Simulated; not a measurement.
# B3CdO6, PBE: a self-consistent calculation at fixed positions

Program: an electronic-structure code (development build), plane waves with its own PAW datasets. The cell is a known structure type with other elements put in, at an estimated volume. It was generated, and needn't be a real material.

## Input

Lengths are in Å, energies in eV and positions fractional. Keys for the starting density, mixing and convergence are left out.

```yaml
crystal:
  lattice:
    - [3.505318, 2.459535, 0.0]
    - [3.505318, -2.459535, 0.0]
    - [1.726374, 0.0, -6.174847]
  atoms:
    - { symbol: B, position: [0.709, 0.291, 0.5] }
    - { symbol: B, position: [0.308, 0.196, 0.306] }
    - { symbol: B, position: [0.804, 0.692, 0.694] }
    - { symbol: Cd, position: [0.0, 0.0, 0.0] }
    - { symbol: O, position: [0.395, 0.313, 0.451] }
    - { symbol: O, position: [0.687, 0.605, 0.549] }
    - { symbol: O, position: [0.498, 0.086, 0.124] }
    - { symbol: O, position: [0.914, 0.502, 0.876] }
    - { symbol: O, position: [0.793, 0.023, 0.684] }
    - { symbol: O, position: [0.977, 0.207, 0.316] }
kpoints:
  mp_grid: { grid: [5, 5, 3], shift: [0.0, 0.0, 0.5] }
magnetization:
  spin_polarized: false
scf:
  occupations: { method: fermi_dirac }
  lower_state_search: "off"
hamiltonian:
  pseudopotentials: { kind: paw }
  xc: pbe
basis:
  ecutwfc: 420
```

## Result

- Free energy: -12130.1246 eV per cell, -1213.0125 eV per atom (its zero depends on the PAW datasets)
- Energy extrapolated to zero smearing: -12130.0311 eV per cell
- Valence electrons: 65
- k-points at the start of the run: 24
- Spin: not polarised

Electrons near each atom are the smooth valence density's integral over a sphere (radii in Å: B 1.15, Cd 1.40, O 0.95). The spheres may overlap, only waves up to 11 Å⁻¹ are summed, and the values aren't ionic charges.

| Atom | Electrons |
|---|---|
| B 1 | 5.44 |
| B 2 | 5.67 |
| B 3 | 5.67 |
| Cd 4 | 18.74 |
| O 5 | 6.06 |
| O 6 | 6.06 |
| O 7 | 5.82 |
| O 8 | 5.82 |
| O 9 | 5.97 |
| O 10 | 5.97 |

Long-wave Fourier components of the smooth valence density, as its integral over the cell times exp(-iG·r), in electrons:

| h k l | d, Å | Re | Im |
|---|---|---|---|
| 0 0 1 | 6.175 | 6.62 | 0.00 |
| 0 1 0 | 3.976 | 14.7 | -11.5 |
| 1 0 0 | 3.976 | 14.7 | 11.5 |
| 0 1 1 | 3.614 | 7.36 | -1.53 |
| 1 0 1 | 3.614 | 7.36 | 1.53 |
| 1 1 0 | 3.376 | 5.95 | 0.00 |
| 1 1 1 | 3.368 | 7.06 | 0.00 |
| 0 1 -1 | 3.125 | 25.9 | 7.27 |
| 1 0 -1 | 3.125 | 25.9 | -7.27 |
| 0 0 2 | 3.087 | 14.4 | 0.00 |
| 1 1 -1 | 2.675 | 9.31 | 0.00 |
| 1 1 2 | 2.663 | 15.5 | 0.00 |
| 0 1 2 | 2.651 | 9.76 | -7.29 |
| 1 0 2 | 2.651 | 9.76 | 7.29 |

This state isn't known to be the ground state.
